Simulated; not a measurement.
# Hg2P2O7Li2, PBE: a self-consistent calculation at fixed positions

Program: an electronic-structure code (development build), plane waves with its own PAW datasets. The cell is a crystal's, with a point defect. It was generated, and needn't be a real material.

## Input

Lengths are in Å, energies in eV and positions fractional. Keys for the starting density, mixing and convergence are left out.

```yaml
crystal:
  lattice:
    - [4.660298, 0.016588, -0.009523]
    - [0.016588, 4.581595, 0.016254]
    - [-0.016688, 0.028483, 7.928218]
  atoms:
    - { symbol: Hg, position: [0.504261, 0.004885, 0.161693] }
    - { symbol: Hg, position: [0.007681, 0.508896, 0.841176] }
    - { symbol: P, position: [0.988409, 0.488785, 0.256793] }
    - { symbol: P, position: [0.505817, 0.997015, 0.735823] }
    - { symbol: O, position: [0.187439, 0.311004, 0.140208] }
    - { symbol: O, position: [0.315316, 0.819335, 0.860974] }
    - { symbol: O, position: [0.81721, 0.678283, 0.138677] }
    - { symbol: O, position: [0.678169, 0.178548, 0.863252] }
    - { symbol: O, position: [0.190073, 0.693943, 0.369507] }
    - { symbol: O, position: [0.695657, 0.807689, 0.633113] }
    - { symbol: O, position: [0.801, 0.304751, 0.368692] }
    - { symbol: Li, position: [0.492288, 0.504962, 0.504427] }
    - { symbol: Li, position: [0.002569, 0.003443, 0.503891] }
kpoints:
  mp_grid: { grid: [4, 4, 3], shift: [0.0, 0.5, 0.0] }
magnetization:
  spin_polarized: false
scf:
  occupations: { method: fermi_dirac }
  lower_state_search: "off"
hamiltonian:
  pseudopotentials: { kind: paw }
  xc: pbe
basis:
  ecutwfc: 420
```

## Result

- Free energy: -33521.8715 eV per cell, -2578.6055 eV per atom (its zero depends on the PAW datasets)
- Energy extrapolated to zero smearing: -33521.8710 eV per cell
- Valence electrons: 98
- k-points at the start of the run: 24
- Spin: not polarised

Electrons near each atom are the smooth valence density's integral over a sphere (radii in Å: Hg 1.40, P 1.39, O 0.95, Li 1.40). The spheres may overlap, only waves up to 11 Å⁻¹ are summed, and the values aren't ionic charges.

| Atom | Electrons |
|---|---|
| Hg 1 | 18.56 |
| Hg 2 | 18.52 |
| P 3 | 9.87 |
| P 4 | 8.60 |
| O 5 | 5.90 |
| O 6 | 5.87 |
| O 7 | 5.94 |
| O 8 | 5.85 |
| O 9 | 5.83 |
| O 10 | 5.95 |
| O 11 | 5.93 |
| Li 12 | 3.22 |
| Li 13 | 3.23 |

Long-wave Fourier components of the smooth valence density, as its integral over the cell times exp(-iG·r), in electrons:

| h k l | d, Å | Re | Im |
|---|---|---|---|
| 0 0 1 | 7.928 | 16.9 | -4.23 |
| 1 0 0 | 4.660 | 1.52 | 4.75 |
| 0 1 0 | 4.581 | -1.38 | 5.11 |
| 1 0 -1 | 4.025 | 1.34 | -13.3 |
| 1 0 1 | 4.010 | -3.38 | 6.62 |
| 0 1 1 | 3.979 | -4.01 | -12.9 |
| 0 0 2 | 3.964 | -18.3 | 4.84 |
| 0 1 -1 | 3.954 | 5.92 | 6.59 |
| 1 1 0 | 3.279 | -27.2 | 2.23 |
| 1 -1 0 | 3.255 | -35.1 | 2.33 |
| 1 1 1 | 3.032 | -21.4 | 3.72 |
| 1 1 -1 | 3.028 | -19.6 | -1.89 |
| 1 0 -2 | 3.026 | -4.62 | -20.9 |
| 1 -1 -1 | 3.020 | -12.5 | -0.27 |

This state isn't known to be the ground state.
